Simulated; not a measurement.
# Co2Nb2Sn2, LDA: a self-consistent calculation at fixed positions

Program: an electronic-structure code (development build), plane waves with its own PAW datasets. The cell matches entry 1524613 of the Crystallography Open Database, at 0.982 times its volume per atom.

## Input

Lengths are in Å, energies in eV and positions fractional. Keys for the starting density, mixing and convergence are left out.

```yaml
crystal:
  lattice:
    - [0.0, 5.911776, 5.911776]
    - [2.955888, 0.0, 2.955888]
    - [2.955888, 2.955888, 0.0]
  atoms:
    - { symbol: Co, position: [0.25, 0.5, 0.5], spin: 3, spin_axis: [-0.05793, 0.41499, 0.90798] }
    - { symbol: Co, position: [0.75, 0.5, 0.5], spin: 3, spin_axis: [0.52626, 0.4715, -0.70763] }
    - { symbol: Nb, position: [0.0, 0.0, 0.0], spin: 1, spin_axis: [0.11598, -0.82187, 0.55775] }
    - { symbol: Nb, position: [0.5, 0.0, 0.0], spin: 1, spin_axis: [0.2987, -0.86281, 0.40785] }
    - { symbol: Sn, position: [0.125, 0.25, 0.25] }
    - { symbol: Sn, position: [0.625, 0.25, 0.25] }
kpoints:
  mp_grid: { grid: [3, 5, 5], shift: [0.0, 0.0, 0.0] }
magnetization:
  noncollinear: true
  spin_orbit: false
scf:
  occupations: { method: fermi_dirac }
hamiltonian:
  pseudopotentials: { kind: paw }
  xc: lda
basis:
  ecutwfc: 420
```

## Result

- Free energy: -30765.5607 eV per cell, -5127.5935 eV per atom (its zero depends on the PAW datasets)
- Energy extrapolated to zero smearing: -30765.4441 eV per cell
- Valence electrons: 88
- k-points at the start of the run: 45
- Spin: spinor wavefunctions, with every site's spin moment under 0.01 μB

Electrons near each atom are the smooth valence density's integral over a sphere (radii in Å: Co 1.39, Nb 1.40, Sn 1.40). The spheres may overlap, only waves up to 11 Å⁻¹ are summed, and the values aren't ionic charges.

| Atom | Electrons |
|---|---|
| Co 1 | 16.88 |
| Co 2 | 16.88 |
| Nb 3 | 11.47 |
| Nb 4 | 11.47 |
| Sn 5 | 13.13 |
| Sn 6 | 13.13 |

Long-wave Fourier components of the smooth valence density, as its integral over the cell times exp(-iG·r), in electrons:

| h k l | d, Å | Re | Im |
|---|---|---|---|
| 0 1 0 | 3.413 | -11.4 | -18.1 |
| 2 0 0 | 3.413 | -11.4 | -18.1 |
| 0 0 1 | 3.413 | -11.4 | -18.1 |
| 2 1 1 | 3.413 | -11.4 | 18.1 |
| 0 1 1 | 2.956 | 22.1 | 0.00 |
| 2 0 1 | 2.956 | 22.1 | 0.00 |
| 2 1 0 | 2.956 | 22.1 | 0.00 |
| 0 1 -1 | 2.090 | 38.9 | 0.00 |
| 2 0 -1 | 2.090 | 38.9 | 0.00 |
| 2 1 2 | 2.090 | 38.9 | 0.00 |
| 2 2 1 | 2.090 | 38.9 | 0.00 |
| 2 -1 0 | 2.090 | 38.9 | 0.00 |
| 4 1 1 | 2.090 | 38.9 | 0.00 |
| 0 1 2 | 1.782 | -11.3 | 8.61 |

This state isn't known to be the ground state.
